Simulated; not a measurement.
# O4AuTbBi2, PBE: a self-consistent calculation at fixed positions

Program: an electronic-structure code (development build), plane waves with its own PAW datasets. The cell is a known structure type with other elements put in, then strained and with its atoms displaced. It was generated, and needn't be a real material.

## Input

Lengths are in Å, energies in eV and positions fractional. Keys for the starting density, mixing and convergence are left out.

```yaml
crystal:
  lattice:
    - [3.730243, 0.023547, -0.007311]
    - [0.023547, 3.726151, 0.022005]
    - [-0.017719, 0.053331, 9.056596]
  atoms:
    - { symbol: O, position: [0.49137, 0.99381, 0.849559] }
    - { symbol: O, position: [0.001065, 0.508224, 0.846601] }
    - { symbol: O, position: [0.498201, 0.993465, 0.147011] }
    - { symbol: O, position: [0.99431, 0.49993, 0.151619] }
    - { symbol: Au, position: [0.99995, 0.004672, 0.502594] }
    - { symbol: Tb, position: [0.996357, 0.997205, 0.995054] }
    - { symbol: Bi, position: [0.495198, 0.499398, 0.737419] }
    - { symbol: Bi, position: [0.511659, 0.49699, 0.262169] }
kpoints:
  mp_grid: { grid: [5, 5, 2], shift: [0.0, 0.0, 0.0] }
magnetization:
  spin_polarized: false
scf:
  occupations: { method: fermi_dirac }
  lower_state_search: "off"
hamiltonian:
  pseudopotentials: { kind: paw }
  xc: pbe
basis:
  ecutwfc: 420
```

## Result

- Free energy: -50152.2061 eV per cell, -6269.0258 eV per atom (its zero depends on the PAW datasets)
- Energy extrapolated to zero smearing: -50151.8747 eV per cell
- Valence electrons: 92
- k-points at the start of the run: 26
- Spin: not polarised

Electrons near each atom are the smooth valence density's integral over a sphere (radii in Å: O 0.95, Au 1.40, Tb 1.40, Bi 1.40). The spheres may overlap, only waves up to 11 Å⁻¹ are summed, and the values aren't ionic charges.

| Atom | Electrons |
|---|---|
| O 1 | 5.81 |
| O 2 | 5.81 |
| O 3 | 5.78 |
| O 4 | 5.79 |
| Au 5 | 17.74 |
| Tb 6 | 17.12 |
| Bi 7 | 13.01 |
| Bi 8 | 12.99 |

Long-wave Fourier components of the smooth valence density, as its integral over the cell times exp(-iG·r), in electrons:

| h k l | d, Å | Re | Im |
|---|---|---|---|
| 0 0 1 | 9.056 | 11.2 | 0.94 |
| 0 0 2 | 4.528 | 1.93 | 0.24 |
| 1 0 0 | 3.730 | 8.33 | 0.53 |
| 0 1 0 | 3.726 | 8.29 | 0.27 |
| 0 1 1 | 3.460 | 1.12 | 1.66 |
| 1 0 -1 | 3.454 | -0.15 | -0.42 |
| 1 0 1 | 3.444 | 2.32 | 0.73 |
| 0 1 -1 | 3.431 | 1.81 | 0.35 |
| 0 0 3 | 3.019 | -13.8 | 1.26 |
| 0 1 2 | 2.894 | 37.8 | 0.21 |
| 1 0 -2 | 2.885 | 36.9 | -0.40 |
| 1 0 2 | 2.873 | 37.2 | 0.40 |
| 0 1 -2 | 2.861 | 37.8 | -0.49 |
| 1 1 0 | 2.653 | 17.9 | -0.52 |

This state isn't known to be the ground state.
